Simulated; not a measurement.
# O6BaBi, PBE: a self-consistent calculation at fixed positions

Program: an electronic-structure code (development build), plane waves with its own PAW datasets. The cell is a known structure type with other elements put in, at an estimated volume. It was generated, and needn't be a real material.

## Input

Lengths are in Å, energies in eV and positions fractional. Keys for the starting density, mixing and convergence are left out.

```yaml
crystal:
  lattice:
    - [4.762039, 0.0, 0.0]
    - [-0.566319, 4.728246, 0.0]
    - [-0.566319, -0.638199, 4.684977]
  atoms:
    - { symbol: O, position: [0.272, 0.272, 0.861] }
    - { symbol: O, position: [0.861, 0.272, 0.272] }
    - { symbol: O, position: [0.272, 0.861, 0.272] }
    - { symbol: O, position: [0.728, 0.728, 0.139] }
    - { symbol: O, position: [0.728, 0.139, 0.728] }
    - { symbol: O, position: [0.139, 0.728, 0.728] }
    - { symbol: Ba, position: [0.5, 0.5, 0.5] }
    - { symbol: Bi, position: [0.0, 0.0, 0.0] }
kpoints:
  mp_grid: { grid: [4, 4, 4], shift: [0.5, 0.5, 0.5] }
magnetization:
  spin_polarized: false
scf:
  occupations: { method: methfessel_paxton, width: 0.0296 }
  lower_state_search: "off"
hamiltonian:
  pseudopotentials: { kind: paw }
  xc: pbe
basis:
  ecutwfc: 420
```

## Result

- Free energy: -21734.9490 eV per cell, -2716.8686 eV per atom (its zero depends on the PAW datasets)
- Energy extrapolated to zero smearing: -21734.9490 eV per cell
- Valence electrons: 61
- k-points at the start of the run: 10
- Spin: not polarised

Electrons near each atom are the smooth valence density's integral over a sphere (radii in Å: O 0.95, Ba 1.40, Bi 1.40). The spheres may overlap, only waves up to 11 Å⁻¹ are summed, and the values aren't ionic charges.

| Atom | Electrons |
|---|---|
| O 1 | 5.53 |
| O 2 | 5.53 |
| O 3 | 5.53 |
| O 4 | 5.53 |
| O 5 | 5.53 |
| O 6 | 5.53 |
| Ba 7 | 7.54 |
| Bi 8 | 14.07 |

Long-wave Fourier components of the smooth valence density, as its integral over the cell times exp(-iG·r), in electrons:

| h k l | d, Å | Re | Im |
|---|---|---|---|
| 0 0 1 | 4.685 | 8.60 | 0.00 |
| 0 1 0 | 4.685 | 8.60 | 0.00 |
| 1 0 0 | 4.685 | 8.60 | 0.00 |
| 0 1 -1 | 3.562 | 6.86 | 0.00 |
| 1 -1 0 | 3.562 | 6.86 | 0.00 |
| 1 0 -1 | 3.562 | 6.86 | 0.00 |
| 0 1 1 | 3.110 | 15.2 | 0.00 |
| 1 0 1 | 3.110 | 15.2 | 0.00 |
| 1 1 0 | 3.110 | 15.2 | 0.00 |
| 1 -1 -1 | 2.836 | 11.7 | 0.00 |
| 1 1 -1 | 2.836 | 11.7 | 0.00 |
| 1 -1 1 | 2.836 | 11.7 | 0.00 |
| 1 1 1 | 2.400 | -14.0 | 0.00 |
| 0 0 2 | 2.342 | -7.43 | 0.00 |

This state isn't known to be the ground state.
